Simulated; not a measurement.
# As2Al2N9Cs2, r2SCAN: a self-consistent calculation at fixed positions

Program: an electronic-structure code (development build), plane waves with its own PAW datasets. The cell is a known structure type with other elements put in, at an estimated volume. It was generated, and needn't be a real material.

## Input

Lengths are in Å, energies in eV and positions fractional. Keys for the starting density, mixing and convergence are left out.

```yaml
crystal:
  lattice:
    - [7.360308, 0.0, 0.0]
    - [-0.755904, 8.314066, 0.0]
    - [-1.603215, -1.668359, 4.561248]
  atoms:
    - { symbol: As, position: [0.8555, 0.2769, 0.1248] }
    - { symbol: As, position: [0.1445, 0.7231, 0.8752] }
    - { symbol: Al, position: [0.7241, 0.4694, 0.6738] }
    - { symbol: Al, position: [0.2759, 0.5306, 0.3262] }
    - { symbol: "N", position: [0.79, 0.2812, 0.436] }
    - { symbol: "N", position: [0.21, 0.7188, 0.564] }
    - { symbol: "N", position: [0.772, 0.1098, 0.878] }
    - { symbol: "N", position: [0.228, 0.8902, 0.122] }
    - { symbol: "N", position: [0.762, 0.432, 0.041] }
    - { symbol: "N", position: [0.238, 0.568, 0.959] }
    - { symbol: "N", position: [0.913, 0.6721, 0.792] }
    - { symbol: "N", position: [0.087, 0.3279, 0.208] }
    - { symbol: "N", position: [0.5, 0.5, 0.5] }
    - { symbol: Cs, position: [0.7033, 0.8477, 0.2835] }
    - { symbol: Cs, position: [0.2967, 0.1523, 0.7165] }
kpoints:
  mp_grid: { grid: [3, 3, 4], shift: [0.5, 0.0, 0.0] }
magnetization:
  spin_polarized: false
scf:
  occupations: { method: fermi_dirac }
  lower_state_search: "off"
hamiltonian:
  pseudopotentials: { kind: paw }
  xc: r2scan
basis:
  ecutwfc: 500
```

## Result

- Free energy: -25627.4530 eV per cell, -1708.4969 eV per atom (its zero depends on the PAW datasets)
- Energy extrapolated to zero smearing: -25627.1816 eV per cell
- Valence electrons: 99
- k-points at the start of the run: 19
- Spin: not polarised

Electrons near each atom are the smooth valence density's integral over a sphere (radii in Å: As 1.40, Al 1.40, N 1.02, Cs 1.40). The spheres may overlap, only waves up to 11 Å⁻¹ are summed, and the values aren't ionic charges.

| Atom | Electrons |
|---|---|
| As 1 | 17.71 |
| As 2 | 17.71 |
| Al 3 | 3.68 |
| Al 4 | 3.68 |
| N 5 | 4.80 |
| N 6 | 4.80 |
| N 7 | 5.18 |
| N 8 | 5.18 |
| N 9 | 5.02 |
| N 10 | 5.02 |
| N 11 | 5.09 |
| N 12 | 5.09 |
| N 13 | 4.92 |
| Cs 14 | 6.69 |
| Cs 15 | 6.69 |

Long-wave Fourier components of the smooth valence density, as its integral over the cell times exp(-iG·r), in electrons:

| h k l | d, Å | Re | Im |
|---|---|---|---|
| 0 1 0 | 7.808 | -13.0 | 0.00 |
| 1 0 0 | 6.845 | 19.5 | 0.00 |
| 1 -1 0 | 5.757 | -28.2 | 0.00 |
| 0 1 -1 | 4.705 | 14.7 | 0.00 |
| 1 1 0 | 4.697 | 21.1 | 0.00 |
| 1 0 -1 | 4.638 | 0.99 | 0.00 |
| 0 0 1 | 4.561 | 18.1 | 0.00 |
| 1 1 -1 | 4.421 | 26.0 | 0.00 |
| 0 2 0 | 3.904 | -23.5 | 0.00 |
| 1 -2 0 | 3.732 | -9.67 | 0.00 |
| 1 -1 -1 | 3.661 | -34.5 | 0.00 |
| 0 2 -1 | 3.649 | -33.8 | 0.00 |
| 1 -1 1 | 3.495 | -1.80 | 0.00 |
| 0 1 1 | 3.455 | -16.3 | 0.00 |

This state isn't known to be the ground state.
